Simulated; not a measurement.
# HoRbS2, r2SCAN: a self-consistent calculation at fixed positions

Program: an electronic-structure code (development build), plane waves with its own PAW datasets. The cell is a known structure type with other elements put in, at an estimated volume. It was generated, and needn't be a real material.

## Input

Lengths are in Å, energies in eV and positions fractional. Keys for the starting density, mixing and convergence are left out.

```yaml
crystal:
  lattice:
    - [4.077141, 0.0, 0.0]
    - [-2.03857, 3.530915, 0.0]
    - [-2.03857, 1.176972, 7.670497]
  atoms:
    - { symbol: Ho, position: [0.5, 0.5, 0.5] }
    - { symbol: Rb, position: [0.0, 0.0, 0.0] }
    - { symbol: S, position: [0.2309, 0.7691, 0.6927] }
    - { symbol: S, position: [0.7691, 0.2309, 0.3073] }
kpoints:
  mp_grid: { grid: [5, 5, 3], shift: [0.5, 0.5, 0.0] }
magnetization:
  spin_polarized: false
scf:
  occupations: { method: fermi_dirac }
  lower_state_search: standard
hamiltonian:
  pseudopotentials: { kind: paw }
  xc: r2scan
basis:
  ecutwfc: 500
```

## Result

- Free energy: -16425.5291 eV per cell, -4106.3823 eV per atom (its zero depends on the PAW datasets)
- Energy extrapolated to zero smearing: -16425.3552 eV per cell
- Valence electrons: 42
- k-points at the start of the run: 24
- Spin: not polarised

Electrons near each atom are the smooth valence density's integral over a sphere (radii in Å: Ho 1.40, Rb 1.40, S 1.32). The spheres may overlap, only waves up to 11 Å⁻¹ are summed, and the values aren't ionic charges.

| Atom | Electrons |
|---|---|
| Ho 1 | 18.79 |
| Rb 2 | 7.48 |
| S 3 | 5.37 |
| S 4 | 5.37 |

Long-wave Fourier components of the smooth valence density, as its integral over the cell times exp(-iG·r), in electrons:

| h k l | d, Å | Re | Im |
|---|---|---|---|
| 0 0 1 | 7.670 | -15.3 | 0.00 |
| 0 0 2 | 3.835 | 15.2 | 0.00 |
| 0 1 0 | 3.490 | -8.95 | 0.00 |
| 1 0 0 | 3.490 | -8.95 | 0.00 |
| 1 -1 -1 | 3.490 | -8.95 | 0.00 |
| 0 1 1 | 3.376 | 13.0 | 0.00 |
| 1 0 -1 | 3.376 | 13.0 | 0.00 |
| 1 -1 0 | 3.376 | 13.0 | 0.00 |
| 1 0 1 | 3.009 | 22.5 | 0.00 |
| 0 1 -1 | 3.009 | 22.5 | 0.00 |
| 1 -1 -2 | 3.009 | 22.5 | 0.00 |
| 0 1 2 | 2.801 | -6.40 | 0.00 |
| 1 0 -2 | 2.801 | -6.40 | 0.00 |
| 1 -1 1 | 2.801 | -6.41 | 0.00 |

This state isn't known to be the ground state.
